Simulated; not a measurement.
# MnNS4Cs4, PBE: a self-consistent calculation at fixed positions

Program: an electronic-structure code (development build), plane waves with its own PAW datasets. The cell is a crystal's, with a point defect. It was generated, and needn't be a real material.

## Input

Lengths are in Å, energies in eV and positions fractional. Keys for the starting density, mixing and convergence are left out.

```yaml
crystal:
  lattice:
    - [0.147754, 0.179645, 6.241013]
    - [7.759815, 0.228104, 0.174821]
    - [4.01314, 7.085691, -2.840105]
  atoms:
    - { symbol: Mn, position: [0.264232, 0.994886, 0.987325] }
    - { symbol: "N", position: [0.765967, 0.000602, 0.006463] }
    - { symbol: S, position: [0.91064, 0.2525, 0.837704] }
    - { symbol: S, position: [0.122695, 0.693618, 0.219382] }
    - { symbol: S, position: [0.577942, 0.078387, 0.209109] }
    - { symbol: S, position: [0.405747, 0.925734, 0.825901] }
    - { symbol: Cs, position: [0.178716, 0.177736, 0.306742] }
    - { symbol: Cs, position: [0.872634, 0.811544, 0.688656] }
    - { symbol: Cs, position: [0.341033, 0.491618, 0.68969] }
    - { symbol: Cs, position: [0.665179, 0.493968, 0.313906] }
kpoints:
  mp_grid: { grid: [3, 3, 3], shift: [0.5, 0.0, 0.0] }
magnetization:
  spin_polarized: true
  magnetic_field: -11.09
scf:
  occupations: { method: fermi_dirac, width: 0.0464 }
hamiltonian:
  pseudopotentials: { kind: paw }
  xc: pbe
basis:
  ecutwfc: 420
```

## Result

- Free energy: -30576.5843 eV per cell, -3057.6584 eV per atom (its zero depends on the PAW datasets)
- Energy extrapolated to zero smearing: -30576.5686 eV per cell
- Valence electrons: 80
- k-points at the start of the run: 14
- Spin: collinear
- Total spin moment of the cell: about -4.0 μB

Electrons near each atom are the smooth valence density's integral over a sphere (radii in Å: Mn 1.40, N 1.02, S 1.32, Cs 1.40). The spheres may overlap, only waves up to 11 Å⁻¹ are summed, and the values aren't ionic charges. The spin moments are the program's own, from other spheres that don't overlap.

| Atom | Electrons | Spin moment, μB |
|---|---|---|
| Mn 1 | 14.29 | -3.61 |
| N 2 | 4.16 | 0.64 |
| S 3 | 5.19 | -0.04 |
| S 4 | 5.14 | -0.09 |
| S 5 | 5.16 | -0.04 |
| S 6 | 5.37 | 0.02 |
| Cs 7 | 6.71 | -0.01 |
| Cs 8 | 6.69 | 0.00 |
| Cs 9 | 6.69 | -0.01 |
| Cs 10 | 6.69 | -0.01 |

Long-wave Fourier components of the smooth valence density, as its integral over the cell times exp(-iG·r), in electrons:

| h k l | d, Å | Re | Im |
|---|---|---|---|
| 0 0 1 | 7.044 | 15.5 | -0.39 |
| 0 1 1 | 6.955 | 17.5 | 0.96 |
| 0 1 0 | 6.630 | 17.6 | -0.42 |
| 1 0 0 | 5.815 | -1.03 | -11.2 |
| 1 0 -1 | 5.587 | -1.74 | -10.3 |
| 1 1 0 | 4.961 | -0.81 | -7.46 |
| 1 -1 -1 | 4.753 | -2.30 | -8.30 |
| 1 1 1 | 4.217 | -1.79 | -8.87 |
| 0 1 2 | 4.121 | 24.0 | 2.92 |
| 1 -1 0 | 3.952 | -0.67 | -8.93 |
| 1 -1 -2 | 3.929 | -4.58 | -3.69 |
| 0 1 -1 | 3.918 | 23.9 | -2.14 |
| 1 1 -1 | 3.913 | 0.47 | -11.2 |
| 0 2 1 | 3.872 | -1.52 | 0.72 |

This state isn't known to be the ground state.
